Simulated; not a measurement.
# LaYO4Br2, a composed functional: a self-consistent calculation at fixed positions

Program: an electronic-structure code (development build), plane waves with its own PAW datasets. The cell is a known structure type with other elements put in, at an estimated volume. It was generated, and needn't be a real material.

## Input

Lengths are in Å, energies in eV and positions fractional. Keys for the starting density, mixing and convergence are left out.

```yaml
crystal:
  lattice:
    - [3.889284, 0.0, 0.0]
    - [0.0, 3.889284, 0.0]
    - [0.0, 0.0, 9.194317]
  atoms:
    - { symbol: La, position: [0.0, 0.0, 0.5] }
    - { symbol: "Y", position: [0.0, 0.0, 0.0] }
    - { symbol: O, position: [0.5, 0.0, 0.85] }
    - { symbol: O, position: [0.0, 0.5, 0.85] }
    - { symbol: O, position: [0.5, 0.0, 0.15] }
    - { symbol: O, position: [0.0, 0.5, 0.15] }
    - { symbol: Br, position: [0.5, 0.5, 0.728] }
    - { symbol: Br, position: [0.5, 0.5, 0.272] }
kpoints:
  mp_grid: { grid: [3, 3, 1], shift: [0, 0, 0] }
magnetization:
  spin_polarized: false
scf:
  occupations: { method: fermi_dirac }
hamiltonian:
  pseudopotentials: { kind: paw }
  xc:
    exchange: pbe
    correlation: pbe
    exx: { coeff: 0.478, omega: 0.26 }
basis:
  ecutwfc: 420
```

## Result

The hybrid ran on the mesh above. Its free energy and density were then corrected to a 5×5×2 mesh, by adding the change that a PBE run showed between the two meshes.

- Free energy: -17945.3523 eV per cell, -2243.1690 eV per atom (its zero depends on the PAW datasets)
- Valence electrons: 60
- k-points at the start of the run: 3
- Spin: not polarised

Electrons near each atom are the smooth valence density's integral over a sphere (radii in Å: La 1.40, Y 1.40, O 0.95, Br 1.40). The spheres may overlap, only waves up to 11 Å⁻¹ are summed, and the values aren't ionic charges.

| Atom | Electrons |
|---|---|
| La 1 | 7.98 |
| Y 2 | 8.82 |
| O 3 | 5.58 |
| O 4 | 5.58 |
| O 5 | 5.58 |
| O 6 | 5.58 |
| Br 7 | 6.00 |
| Br 8 | 6.00 |

Long-wave Fourier components of the smooth valence density, as its integral over the cell times exp(-iG·r), in electrons:

| h k l | d, Å | Re | Im |
|---|---|---|---|
| 0 0 1 | 9.194 | 12.5 | 0.00 |
| 0 0 2 | 4.597 | -1.35 | 0.00 |
| 0 1 0 | 3.889 | 4.31 | 0.00 |
| 1 0 0 | 3.889 | 4.31 | 0.00 |
| 0 1 1 | 3.582 | 2.47 | 0.00 |
| 0 1 -1 | 3.582 | 2.47 | 0.00 |
| 1 0 1 | 3.582 | 2.47 | 0.00 |
| 1 0 -1 | 3.582 | 2.47 | 0.00 |
| 0 0 3 | 3.065 | -13.6 | 0.00 |
| 0 1 2 | 2.969 | 14.0 | 0.00 |
| 0 1 -2 | 2.969 | 14.0 | 0.00 |
| 1 0 2 | 2.969 | 14.0 | 0.00 |
| 1 0 -2 | 2.969 | 14.0 | 0.00 |
| 1 1 0 | 2.750 | -4.53 | 0.00 |

This state isn't known to be the ground state.
